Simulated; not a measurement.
# Lu2Si2O7, a composed functional: a self-consistent calculation at fixed positions

Program: an electronic-structure code (development build), plane waves with its own PAW datasets. The cell is strained, with displaced atoms. It was generated, and needn't be a real material.

## Input

Lengths are in Å, energies in eV and positions fractional. Keys for the starting density, mixing and convergence are left out.

```yaml
crystal:
  lattice:
    - [3.286364, 4.448725, -0.005664]
    - [3.288338, -4.450235, -0.057721]
    - [0.99482, -0.027373, -4.641842]
  atoms:
    - { symbol: Lu, position: [0.307325, 0.701592, 0.005417] }
    - { symbol: Lu, position: [0.700593, 0.307822, 0.990667] }
    - { symbol: Si, position: [0.227813, 0.225371, 0.596432] }
    - { symbol: Si, position: [0.776652, 0.783817, 0.411084] }
    - { symbol: O, position: [0.006918, 0.987411, 0.496934] }
    - { symbol: O, position: [0.390248, 0.387561, 0.299034] }
    - { symbol: O, position: [0.609365, 0.621909, 0.71855] }
    - { symbol: O, position: [0.392132, 0.081807, 0.777537] }
    - { symbol: O, position: [0.910921, 0.609484, 0.207649] }
    - { symbol: O, position: [0.624739, 0.917888, 0.22107] }
    - { symbol: O, position: [0.082697, 0.390603, 0.773746] }
kpoints:
  mp_grid: { grid: [4, 4, 4], shift: [0.5, 0.0, 0.0] }
magnetization:
  spin_polarized: false
scf:
  occupations: { method: fermi_dirac }
  lower_state_search: "off"
hamiltonian:
  pseudopotentials: { kind: paw }
  xc: { exchange: pbe, correlation: lyp }
basis:
  ecutwfc: 420
```

## Result

- Free energy: -34711.2165 eV per cell, -3155.5651 eV per atom (its zero depends on the PAW datasets)
- Energy extrapolated to zero smearing: -34711.2165 eV per cell
- Valence electrons: 100
- k-points at the start of the run: 32
- Spin: not polarised

Electrons near each atom are the smooth valence density's integral over a sphere (radii in Å: Lu 1.40, Si 1.40, O 0.95). The spheres may overlap, only waves up to 11 Å⁻¹ are summed, and the values aren't ionic charges.

| Atom | Electrons |
|---|---|
| Lu 1 | 23.12 |
| Lu 2 | 23.14 |
| Si 3 | 7.29 |
| Si 4 | 7.56 |
| O 5 | 6.01 |
| O 6 | 5.93 |
| O 7 | 5.92 |
| O 8 | 5.92 |
| O 9 | 5.86 |
| O 10 | 5.95 |
| O 11 | 5.89 |

Long-wave Fourier components of the smooth valence density, as the integral over the cell of the density times exp(-iG·r), in electrons:

| h k l | d, Å | Re | Im |
|---|---|---|---|
| 1 0 0 | 5.209 | -15.2 | 0.74 |
| 0 1 0 | 5.199 | -14.8 | 1.10 |
| 0 0 1 | 4.632 | 33.9 | 0.74 |
| 1 -1 0 | 4.449 | -19.0 | -0.31 |
| 0 1 1 | 3.826 | -8.36 | 0.35 |
| 1 0 1 | 3.799 | -10.2 | 0.78 |
| 1 -1 -1 | 3.228 | -38.9 | 0.89 |
| 1 1 0 | 3.208 | 20.9 | -1.38 |
| 1 0 -1 | 3.200 | -19.2 | 1.67 |
| 1 -1 1 | 3.190 | -37.2 | -1.06 |
| 0 1 -1 | 3.179 | -21.9 | 0.93 |
| 1 1 1 | 2.958 | 39.4 | -2.56 |
| 2 -1 0 | 2.695 | 23.1 | -1.04 |
| 1 -2 0 | 2.690 | 24.3 | -0.43 |

This state isn't known to be the ground state.
